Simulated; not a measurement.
# Ag4Ta2Se8K2, PBE: a self-consistent calculation at fixed positions

Program: an electronic-structure code (development build), plane waves with its own PAW datasets. The cell is a slab in vacuum. It was generated, and needn't be a real material.

## Input

Lengths are in Å, energies in eV and positions fractional. Keys for the starting density, mixing and convergence are left out.

```yaml
crystal:
  lattice:
    - [18.041726, 0.0, 0.0]
    - [0.884494, 5.581785, 0.0]
    - [0.0, 0.0, 20.43178959]
  atoms:
    - { symbol: Ag, position: [0.101636, 0.892327, 0.4684344] }
    - { symbol: Ag, position: [0.454578, 0.212398, 0.59206353] }
    - { symbol: Ta, position: [0.106325, 0.385629, 0.46500808] }
    - { symbol: Ta, position: [0.447163, 0.716291, 0.5859073] }
    - { symbol: Se, position: [0.165626, 0.57244, 0.54228381] }
    - { symbol: Se, position: [0.383287, 0.981535, 0.50222042] }
    - { symbol: K, position: [0.581286, 0.890032, 0.43820179] }
    - { symbol: K, position: [0.326022, 0.512587, 0.43319015] }
    - { symbol: Se, position: [0.687385, 0.809619, 0.56873409] }
    - { symbol: Se, position: [0.858108, 0.718528, 0.47735026] }
    - { symbol: Ag, position: [0.776644, 0.4904, 0.52314251] }
    - { symbol: Ag, position: [0.960715, 0.372962, 0.42946356] }
    - { symbol: Se, position: [0.206069, 0.067319, 0.40793648] }
    - { symbol: Se, position: [0.708075, 0.338346, 0.43660903] }
    - { symbol: Se, position: [0.016986, 0.161411, 0.51209208] }
    - { symbol: Se, position: [0.527191, 0.389243, 0.5358511] }
kpoints:
  mp_grid: { grid: [1, 3, 1], shift: [0.5, 0.5, 0.0] }
magnetization:
  spin_polarized: false
scf:
  occupations: { method: fermi_dirac }
hamiltonian:
  pseudopotentials: { kind: paw }
  xc: pbe
basis:
  ecutwfc: 420
efield:
  axis: 3
  dipole_correction: true
  amplitude: 0.034
```

## Result

- Free energy: -97048.6281 eV per cell, -6065.5393 eV per atom (its zero depends on the PAW datasets)
- Energy extrapolated to zero smearing: -97048.4071 eV per cell
- Valence electrons: 248
- k-points at the start of the run: 2
- Spin: not polarised

Electrons near each atom are the smooth valence density's integral over a sphere (radii in Å: Ag 1.40, Ta 1.40, Se 1.40, K 1.40). The spheres may overlap, only waves up to 11 Å⁻¹ are summed, and the values aren't ionic charges.

| Atom | Electrons |
|---|---|
| Ag 1 | 18.48 |
| Ag 2 | 18.41 |
| Ta 3 | 11.34 |
| Ta 4 | 11.06 |
| Se 5 | 15.22 |
| Se 6 | 15.06 |
| K 7 | 7.80 |
| K 8 | 7.80 |
| Se 9 | 14.78 |
| Se 10 | 14.92 |
| Ag 11 | 18.22 |
| Ag 12 | 18.20 |
| Se 13 | 14.98 |
| Se 14 | 14.84 |
| Se 15 | 15.63 |
| Se 16 | 15.47 |

Long-wave Fourier components of the smooth valence density, as its integral over the cell times exp(-iG·r), in electrons:

| h k l | d, Å | Re | Im |
|---|---|---|---|
| 0 0 1 | 20.432 | -230 | -3.13 |
| 1 0 0 | 17.819 | 5.33 | -4.95 |
| 1 0 1 | 13.430 | -13.2 | -25.7 |
| 1 0 -1 | 13.430 | -3.92 | 31.8 |
| 0 0 2 | 10.216 | 181 | 6.19 |
| 2 0 0 | 8.910 | 13.6 | -15.8 |
| 1 0 2 | 8.863 | 24.3 | 50.4 |
| 1 0 -2 | 8.863 | 8.95 | -47.4 |
| 2 0 1 | 8.167 | -20.4 | 28.2 |
| 2 0 -1 | 8.167 | -4.33 | 2.13 |
| 0 0 3 | 6.811 | -116 | -8.77 |
| 2 0 2 | 6.715 | 21.7 | -33.3 |
| 2 0 -2 | 6.715 | -3.24 | 7.30 |
| 1 0 3 | 6.362 | -34.1 | -61.4 |

This state isn't known to be the ground state.
